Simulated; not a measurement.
# AlAg2S4Sb, PBEsol: a self-consistent calculation at fixed positions

Program: an electronic-structure code (development build), plane waves with its own PAW datasets. The cell is a known structure type with other elements put in, at an estimated volume. It was generated, and needn't be a real material.

## Input

Lengths are in Å, energies in eV and positions fractional. Keys for the starting density, mixing and convergence are left out.

```yaml
crystal:
  lattice:
    - [-3.313524, 3.313524, 4.060342]
    - [3.313524, -3.313524, 4.060342]
    - [3.313524, 3.313524, -4.060342]
  atoms:
    - { symbol: Al, position: [0.0, 0.0, 0.0] }
    - { symbol: Ag, position: [0.75, 0.25, 0.5] }
    - { symbol: Ag, position: [0.25, 0.75, 0.5] }
    - { symbol: S, position: [0.857, 0.459, 0.0] }
    - { symbol: S, position: [0.541, 0.541, 0.398] }
    - { symbol: S, position: [0.459, 0.857, 0.0] }
    - { symbol: S, position: [0.143, 0.143, 0.602] }
    - { symbol: Sb, position: [0.5, 0.5, 0.0] }
kpoints:
  mp_grid: { grid: [4, 4, 4], shift: [0.0, 0.0, 0.0] }
magnetization:
  spin_polarized: false
scf:
  occupations: { method: tetrahedron }
  lower_state_search: "off"
hamiltonian:
  pseudopotentials: { kind: paw }
  xc: pbesol
basis:
  ecutwfc: 420
```

## Result

- Free energy: -25516.1005 eV per cell, -3189.5126 eV per atom (its zero depends on the PAW datasets)
- Valence electrons: 80
- k-points at the start of the run: 13
- Spin: not polarised

Electrons near each atom are the smooth valence density's integral over a sphere (radii in Å: Al 1.40, Ag 1.40, S 1.32, Sb 1.40). The spheres may overlap, only waves up to 11 Å⁻¹ are summed, and the values aren't ionic charges.

| Atom | Electrons |
|---|---|
| Al 1 | 1.54 |
| Ag 2 | 18.10 |
| Ag 3 | 18.10 |
| S 4 | 5.44 |
| S 5 | 5.44 |
| S 6 | 5.44 |
| S 7 | 5.44 |
| Sb 8 | 13.60 |

Long-wave Fourier components of the smooth valence density, as its integral over the cell times exp(-iG·r), in electrons:

| h k l | d, Å | Re | Im |
|---|---|---|---|
| 0 1 0 | 5.134 | -13.5 | 0.00 |
| 0 1 -1 | 5.134 | -13.5 | 0.00 |
| 1 0 0 | 5.134 | -13.5 | 0.00 |
| 1 0 -1 | 5.134 | -13.5 | 0.00 |
| 0 0 1 | 4.686 | -17.0 | 0.00 |
| 1 -1 0 | 4.686 | -17.0 | 0.00 |
| 1 1 -1 | 4.060 | -24.2 | 0.00 |
| 1 -1 1 | 3.313 | 27.3 | 0.00 |
| 1 -1 -1 | 3.313 | 27.3 | 0.00 |
| 1 1 0 | 3.069 | 34.6 | -8.99 |
| 0 2 -1 | 3.069 | 34.6 | 8.99 |
| 1 1 -2 | 3.069 | 34.6 | -8.99 |
| 2 0 -1 | 3.069 | 34.6 | 8.99 |
| 0 1 -2 | 2.784 | -6.70 | 4.49 |

This state isn't known to be the ground state.
